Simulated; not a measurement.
# Ba2Si2, a composed functional: a self-consistent calculation at fixed positions

Program: an electronic-structure code (development build), plane waves with its own PAW datasets. The cell is a known structure type with other elements put in, then strained and with its atoms displaced. It was generated, and needn't be a real material.

## Input

Lengths are in Å, energies in eV and positions fractional. Keys for the starting density, mixing and convergence are left out.

```yaml
crystal:
  lattice:
    - [4.800564, -0.002064, -0.022621]
    - [2.402721, -5.719322, -0.006033]
    - [0.019615, 0.003874, -4.159964]
  atoms:
    - { symbol: Ba, position: [0.162895, 0.711048, 0.754508] }
    - { symbol: Ba, position: [0.82869, 0.313459, 0.27546] }
    - { symbol: Si, position: [0.418318, 0.14066, 0.755992] }
    - { symbol: Si, position: [0.565606, 0.862648, 0.266113] }
kpoints:
  mp_grid: { grid: [4, 3, 4], shift: [0.0, 0.5, 0.5] }
magnetization:
  spin_polarized: false
scf:
  occupations: { method: fermi_dirac }
  lower_state_search: "off"
hamiltonian:
  pseudopotentials: { kind: paw }
  xc: { exchange: rpw86, correlation: pbe }
basis:
  ecutwfc: 420
```

## Result

- Free energy: -13307.4047 eV per cell, -3326.8512 eV per atom (its zero depends on the PAW datasets)
- Energy extrapolated to zero smearing: -13307.3840 eV per cell
- Valence electrons: 28
- k-points at the start of the run: 24
- Spin: not polarised

Electrons near each atom are the smooth valence density's integral over a sphere (radii in Å: Ba 1.40, Si 1.40). The spheres may overlap, only waves up to 11 Å⁻¹ are summed, and the values aren't ionic charges.

| Atom | Electrons |
|---|---|
| Ba 1 | 7.45 |
| Ba 2 | 7.44 |
| Si 3 | 3.24 |
| Si 4 | 3.26 |

Long-wave Fourier components of the smooth valence density, as its integral over the cell times exp(-iG·r), in electrons:

| h k l | d, Å | Re | Im |
|---|---|---|---|
| 0 1 0 | 5.718 | -0.64 | 0.31 |
| 1 1 0 | 4.428 | 3.51 | -0.57 |
| 1 0 0 | 4.425 | 1.67 | -0.06 |
| 0 0 1 | 4.160 | -0.85 | 0.08 |
| 0 1 -1 | 3.367 | 5.45 | -0.01 |
| 0 1 1 | 3.361 | -5.10 | 1.11 |
| 1 0 1 | 3.045 | 7.05 | -0.41 |
| 1 1 1 | 3.044 | -6.43 | 0.82 |
| 1 1 -1 | 3.020 | 5.92 | 0.33 |
| 1 0 -1 | 3.017 | -7.17 | -0.87 |
| 1 2 0 | 2.987 | -6.71 | 0.76 |
| 1 -1 0 | 2.984 | -7.04 | -0.71 |
| 0 2 0 | 2.859 | -5.54 | 0.78 |
| 1 -1 1 | 2.433 | 1.85 | 0.00 |

This state isn't known to be the ground state.
